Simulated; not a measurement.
# Pb2O6Rb4, PBE: a self-consistent calculation at fixed positions

Program: an electronic-structure code (development build), plane waves with its own PAW datasets. The cell is disordered. It was generated, and needn't be a real material.

## Input

Lengths are in Å, energies in eV and positions fractional. Keys for the starting density, mixing and convergence are left out.

```yaml
crystal:
  lattice:
    - [7.424108, -0.407061, -0.329949]
    - [0.076121, 5.768402, 0.187459]
    - [1.135179, -0.128744, 6.17802]
  atoms:
    - { symbol: Pb, position: [0.973251, 0.158181, 0.156217] }
    - { symbol: Pb, position: [0.306463, 0.955812, 0.099305] }
    - { symbol: O, position: [0.655121, 0.205809, 0.249429] }
    - { symbol: O, position: [0.558182, 0.235718, 0.002236] }
    - { symbol: O, position: [0.854839, 0.105248, 0.842799] }
    - { symbol: O, position: [0.104878, 0.682902, 0.995113] }
    - { symbol: O, position: [0.087034, 0.772437, 0.648702] }
    - { symbol: O, position: [0.46376, 0.493148, 0.780826] }
    - { symbol: Rb, position: [0.497047, 0.935362, 0.60693] }
    - { symbol: Rb, position: [0.292416, 0.427724, 0.36908] }
    - { symbol: Rb, position: [0.80683, 0.452161, 0.562335] }
    - { symbol: Rb, position: [0.697016, 0.732211, 0.07684] }
kpoints:
  mp_grid: { grid: [3, 3, 3], shift: [0.5, 0.5, 0.5] }
magnetization:
  spin_polarized: false
scf:
  occupations: { method: fermi_dirac }
  lower_state_search: "off"
hamiltonian:
  pseudopotentials: { kind: paw }
  xc: pbe
basis:
  ecutwfc: 420
```

## Result

- Free energy: -40273.4661 eV per cell, -3356.1222 eV per atom (its zero depends on the PAW datasets)
- Energy extrapolated to zero smearing: -40273.3268 eV per cell
- Valence electrons: 100
- k-points at the start of the run: 14
- Spin: not polarised

Electrons near each atom are the smooth valence density's integral over a sphere (radii in Å: Pb 1.40, O 0.95, Rb 1.40). The spheres may overlap, only waves up to 11 Å⁻¹ are summed, and the values aren't ionic charges.

| Atom | Electrons |
|---|---|
| Pb 1 | 12.00 |
| Pb 2 | 12.02 |
| O 3 | 5.44 |
| O 4 | 5.31 |
| O 5 | 5.40 |
| O 6 | 5.35 |
| O 7 | 5.27 |
| O 8 | 5.36 |
| Rb 9 | 7.50 |
| Rb 10 | 7.49 |
| Rb 11 | 7.52 |
| Rb 12 | 7.51 |

Long-wave Fourier components of the smooth valence density, as its integral over the cell times exp(-iG·r), in electrons:

| h k l | d, Å | Re | Im |
|---|---|---|---|
| 1 0 0 | 7.364 | -2.75 | 0.92 |
| 0 0 1 | 6.222 | 17.5 | -8.25 |
| 0 1 0 | 5.766 | 9.10 | -5.84 |
| 1 0 1 | 5.114 | -1.53 | -3.52 |
| 1 -1 0 | 4.643 | -10.4 | -2.99 |
| 1 0 -1 | 4.458 | 5.59 | 2.11 |
| 1 1 0 | 4.443 | 13.8 | -1.29 |
| 0 1 1 | 4.272 | 1.91 | -8.35 |
| 0 1 -1 | 4.187 | 25.3 | 6.35 |
| 1 -1 1 | 3.855 | 5.89 | -2.81 |
| 1 1 1 | 3.798 | 0.98 | 1.85 |
| 2 0 0 | 3.682 | 3.03 | 1.64 |
| 1 -1 -1 | 3.600 | -0.96 | -0.69 |
| 1 1 -1 | 3.458 | 13.3 | -4.85 |

This state isn't known to be the ground state.
